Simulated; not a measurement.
# Ni8Sr4Sb8, a composed functional: a self-consistent calculation at fixed positions

Program: an electronic-structure code (development build), plane waves with its own PAW datasets. The cell is a crystal's, with a point defect. It was generated, and needn't be a real material.

## Input

Lengths are in Å, energies in eV and positions fractional. Keys for the starting density, mixing and convergence are left out.

```yaml
crystal:
  lattice:
    - [-2.298581, 2.213885, 5.461958]
    - [6.789432, 2.221089, 5.414974]
    - [2.305785, 6.760529, -5.508178]
  atoms:
    - { symbol: Ni, position: [0.011591, 0.119768, 0.633925] }
    - { symbol: Ni, position: [0.505397, 0.62147, 0.628275] }
    - { symbol: Ni, position: [0.500557, 0.126664, 0.124237] }
    - { symbol: Ni, position: [0.991218, 0.632895, 0.120501] }
    - { symbol: Sr, position: [0.991856, 0.374716, 0.87528] }
    - { symbol: Ni, position: [0.493467, 0.881749, 0.873326] }
    - { symbol: Ni, position: [0.500347, 0.375315, 0.374638] }
    - { symbol: Ni, position: [0.01225, 0.876435, 0.380386] }
    - { symbol: Sr, position: [0.999844, 0.99612, 0.999481] }
    - { symbol: Sr, position: [0.493897, 0.501295, 2.5e-05] }
    - { symbol: Ni, position: [0.502454, 0.999474, 0.497328] }
    - { symbol: Sr, position: [0.003958, 0.495613, 0.506987] }
    - { symbol: Sb, position: [0.87729, 0.182361, 0.308659] }
    - { symbol: Sb, position: [0.375726, 0.684089, 0.312468] }
    - { symbol: Sb, position: [0.380499, 0.18195, 0.816988] }
    - { symbol: Sb, position: [0.892974, 0.680478, 0.822017] }
    - { symbol: Sb, position: [0.116974, 0.3215, 0.187541] }
    - { symbol: Sb, position: [0.624293, 0.811732, 0.186333] }
    - { symbol: Sb, position: [0.625277, 0.306216, 0.690353] }
    - { symbol: Sb, position: [0.130779, 0.807988, 0.693527] }
kpoints:
  mp_grid: { grid: [3, 2, 2], shift: [0.0, 0.0, 0.0] }
magnetization:
  spin_polarized: false
scf:
  occupations: { method: gaussian, width: 0.179 }
  lower_state_search: "off"
hamiltonian:
  pseudopotentials: { kind: paw }
  xc: { exchange: r2scan, correlation: pbe }
basis:
  ecutwfc: 500
```

## Result

- Free energy: -112965.6042 eV per cell, -5648.2802 eV per atom (its zero depends on the PAW datasets)
- Energy extrapolated to zero smearing: -112965.4904 eV per cell
- Valence electrons: 304
- k-points at the start of the run: 8
- Spin: not polarised

Electrons near each atom are the smooth valence density's integral over a sphere (radii in Å: Ni 1.38, Sr 1.40, Sb 1.40). The spheres may overlap, only waves up to 11 Å⁻¹ are summed, and the values aren't ionic charges.

| Atom | Electrons |
|---|---|
| Ni 1 | 17.47 |
| Ni 2 | 17.46 |
| Ni 3 | 17.50 |
| Ni 4 | 17.60 |
| Sr 5 | 8.69 |
| Ni 6 | 17.49 |
| Ni 7 | 17.45 |
| Ni 8 | 17.43 |
| Sr 9 | 7.98 |
| Sr 10 | 8.01 |
| Ni 11 | 16.79 |
| Sr 12 | 7.98 |
| Sb 13 | 13.21 |
| Sb 14 | 13.23 |
| Sb 15 | 13.39 |
| Sb 16 | 13.39 |
| Sb 17 | 13.35 |
| Sb 18 | 13.21 |
| Sb 19 | 13.35 |
| Sb 20 | 13.25 |

Long-wave Fourier components of the smooth valence density, as the integral over the cell of the density times exp(-iG·r), in electrons:

| h k l | d, Å | Re | Im |
|---|---|---|---|
| 0 1 0 | 8.360 | 15.1 | 6.32 |
| 0 0 1 | 8.331 | -11.4 | -4.29 |
| 0 1 1 | 6.390 | -8.24 | 9.65 |
| 1 0 -1 | 5.712 | 2.27 | 6.69 |
| 1 1 0 | 5.626 | -1.58 | 6.46 |
| 0 1 -1 | 5.510 | -0.73 | -0.28 |
| 1 0 0 | 5.509 | -17.0 | -2.12 |
| 1 1 -1 | 5.461 | -83.3 | 1.30 |
| 1 -1 -1 | 4.211 | -31.9 | -8.02 |
| 1 0 -2 | 4.182 | -11.3 | 9.86 |
| 0 2 0 | 4.180 | -25.1 | -10.7 |
| 0 0 2 | 4.165 | -28.9 | -7.23 |
| 1 1 1 | 4.136 | -28.8 | 10.2 |
| 1 2 0 | 4.122 | -8.41 | -8.55 |

This state isn't known to be the ground state. Spin polarisation was switched off, and a magnetic state may lie much lower.
